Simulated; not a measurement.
# KYb2Ni6, a composed functional: a self-consistent calculation at fixed positions

Program: an electronic-structure code (development build), plane waves with its own PAW datasets. The cell is a known structure type with other elements put in, at an estimated volume. It was generated, and needn't be a real material.

## Input

Lengths are in Å, energies in eV and positions fractional. Keys for the starting density, mixing and convergence are left out.

```yaml
crystal:
  lattice:
    - [0.0, 4.710751, 0.0]
    - [3.442642, 0.0, 0.0]
    - [1.721321, 2.355375, -9.19044]
  atoms:
    - { symbol: K, position: [0.0, 0.0, 0.0] }
    - { symbol: Yb, position: [0.32085, 0.82085, 0.3583] }
    - { symbol: Yb, position: [0.67915, 0.17915, 0.6417] }
    - { symbol: Ni, position: [0.2264, 0.2264, 0.5472] }
    - { symbol: Ni, position: [0.7736, 0.7736, 0.4528] }
    - { symbol: Ni, position: [0.6378, 0.39514, 0.20972] }
    - { symbol: Ni, position: [0.15248, 0.39514, 0.20972] }
    - { symbol: Ni, position: [0.3622, 0.60486, 0.79028] }
    - { symbol: Ni, position: [0.84752, 0.60486, 0.79028] }
kpoints:
  mp_grid: { grid: [4, 5, 2], shift: [0.5, 0.5, 0.0] }
magnetization:
  spin_polarized: false
scf:
  occupations: { method: fermi_dirac }
  lower_state_search: standard
hamiltonian:
  pseudopotentials: { kind: paw }
  xc: { exchange: r2scan, correlation: pbe }
basis:
  ecutwfc: 500
```

## Result

- Free energy: -64208.6971 eV per cell, -7134.2997 eV per atom (its zero depends on the PAW datasets)
- Energy extrapolated to zero smearing: -64208.4045 eV per cell
- Valence electrons: 165
- k-points at the start of the run: 20
- Spin: not polarised

Electrons near each atom are the smooth valence density's integral over a sphere (radii in Å: K 1.40, Yb 1.40, Ni 1.38). The spheres may overlap, only waves up to 11 Å⁻¹ are summed, and the values aren't ionic charges.

| Atom | Electrons |
|---|---|
| K 1 | 8.03 |
| Yb 2 | 22.73 |
| Yb 3 | 22.73 |
| Ni 4 | 17.75 |
| Ni 5 | 17.75 |
| Ni 6 | 17.71 |
| Ni 7 | 17.71 |
| Ni 8 | 17.71 |
| Ni 9 | 17.71 |

Long-wave Fourier components of the smooth valence density, as its integral over the cell times exp(-iG·r), in electrons:

| h k l | d, Å | Re | Im |
|---|---|---|---|
| 0 0 1 | 9.190 | -36.3 | 0.00 |
| 0 0 2 | 4.595 | -30.8 | 0.00 |
| 1 0 1 | 4.563 | -8.19 | 0.00 |
| 1 0 0 | 4.563 | -8.19 | 0.00 |
| 1 0 2 | 3.735 | 30.0 | 0.00 |
| 1 0 -1 | 3.735 | 30.0 | 0.00 |
| 0 1 0 | 3.384 | -20.6 | 0.00 |
| 0 1 1 | 3.384 | -20.6 | 0.00 |
| 0 0 3 | 3.063 | -20.5 | 0.00 |
| 0 1 2 | 3.001 | -16.9 | 0.00 |
| 0 1 -1 | 3.001 | -16.9 | 0.00 |
| 1 0 3 | 2.898 | -0.08 | 0.00 |
| 1 0 -2 | 2.898 | -0.08 | 0.00 |
| 1 1 1 | 2.780 | 2.20 | 0.00 |

This state isn't known to be the ground state.
